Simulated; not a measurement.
# Cl6FeNi, PBEsol with spin-orbit coupling: a self-consistent calculation at fixed positions

Program: an electronic-structure code (development build), plane waves with its own PAW datasets. The cell is a known structure type with other elements put in, at an estimated volume. It was generated, and needn't be a real material.

## Input

Lengths are in Å, energies in eV and positions fractional. Keys for the starting density, mixing and convergence are left out.

```yaml
crystal:
  lattice:
    - [6.37738414, 0.0, 0.0]
    - [-3.18869257, 5.52298416, 0.0]
    - [-3.18869257, 1.84099439, 5.67268908]
  atoms:
    - { symbol: Cl, position: [0.421, 0.981, 0.249] }
    - { symbol: Cl, position: [0.019, 0.191, 0.249] }
    - { symbol: Cl, position: [0.809, 0.579, 0.249] }
    - { symbol: Cl, position: [0.579, 0.019, 0.751] }
    - { symbol: Cl, position: [0.981, 0.809, 0.751] }
    - { symbol: Cl, position: [0.191, 0.421, 0.751] }
    - { symbol: Fe, position: [0.5, 0.5, 0.5], spin: 4, spin_axis: [-0.4715, 0.27222, 0.8388] }
    - { symbol: Ni, position: [0.0, 0.0, 0.0], spin: 2, spin_axis: [-0.4715, 0.27222, 0.8388] }
kpoints:
  mp_grid: { grid: [4, 4, 3], shift: [0.5, 0.5, 0.0] }
magnetization:
  noncollinear: true
  spin_orbit: true
scf:
  occupations: { method: fermi_dirac, width: 0.0153 }
hamiltonian:
  pseudopotentials: { kind: paw_fr }
  xc: pbesol
basis:
  ecutwfc: 420
```

## Result

- Free energy: -16619.4679 eV per cell, -2077.4335 eV per atom (its zero depends on the PAW datasets)
- Energy extrapolated to zero smearing: -16619.4646 eV per cell
- Valence electrons: 76
- k-points at the start of the run: 24
- Spin: spinor wavefunctions
- Total spin moment of the cell: about (-1.5, 3.7, 0.2) μB

Electrons near each atom are the smooth valence density's integral over a sphere (radii in Å: Cl 1.28, Fe 1.40, Ni 1.38). The spheres may overlap, only waves up to 11 Å⁻¹ are summed, and the values aren't ionic charges. The spin moments are the program's own, under a smooth weight round each atom that overlaps its neighbours', so an atom can show some of a neighbour's spin and they needn't add up to the total.

| Atom | Electrons | Spin moment (x, y, z), μB |
|---|---|---|
| Cl 1 | 6.03 | -0.04, 0.09, 0.01 |
| Cl 2 | 6.03 | -0.03, 0.08, 0.01 |
| Cl 3 | 6.03 | -0.04, 0.09, 0.01 |
| Cl 4 | 6.03 | -0.04, 0.09, 0.01 |
| Cl 5 | 6.03 | -0.03, 0.08, 0.01 |
| Cl 6 | 6.03 | -0.04, 0.09, 0.01 |
| Fe 7 | 14.40 | -1.33, 3.28, 0.21 |
| Ni 8 | 17.22 | 0.20, -0.51, -0.03 |

Long-wave Fourier components of the smooth valence density, as its integral over the cell times exp(-iG·r), in electrons:

| h k l | d, Å | Re | Im |
|---|---|---|---|
| 0 0 1 | 5.673 | 2.55 | 0.00 |
| 0 1 0 | 5.253 | 7.60 | 0.00 |
| 1 -1 -1 | 5.253 | 7.59 | 0.00 |
| 1 0 0 | 5.253 | 7.60 | 0.00 |
| 0 1 1 | 4.633 | 25.3 | 0.00 |
| 1 -1 0 | 4.633 | 25.3 | 0.00 |
| 1 0 -1 | 4.633 | 25.3 | 0.00 |
| 0 1 -1 | 3.370 | 28.5 | 0.00 |
| 1 -1 -2 | 3.370 | 28.5 | 0.00 |
| 1 0 1 | 3.370 | 28.5 | 0.00 |
| 1 -2 -1 | 3.189 | 15.3 | 0.00 |
| 1 1 0 | 3.189 | 15.3 | 0.00 |
| 2 -1 -1 | 3.189 | 15.3 | 0.00 |
| 0 1 2 | 2.898 | -1.05 | 0.00 |

This state isn't known to be the ground state.
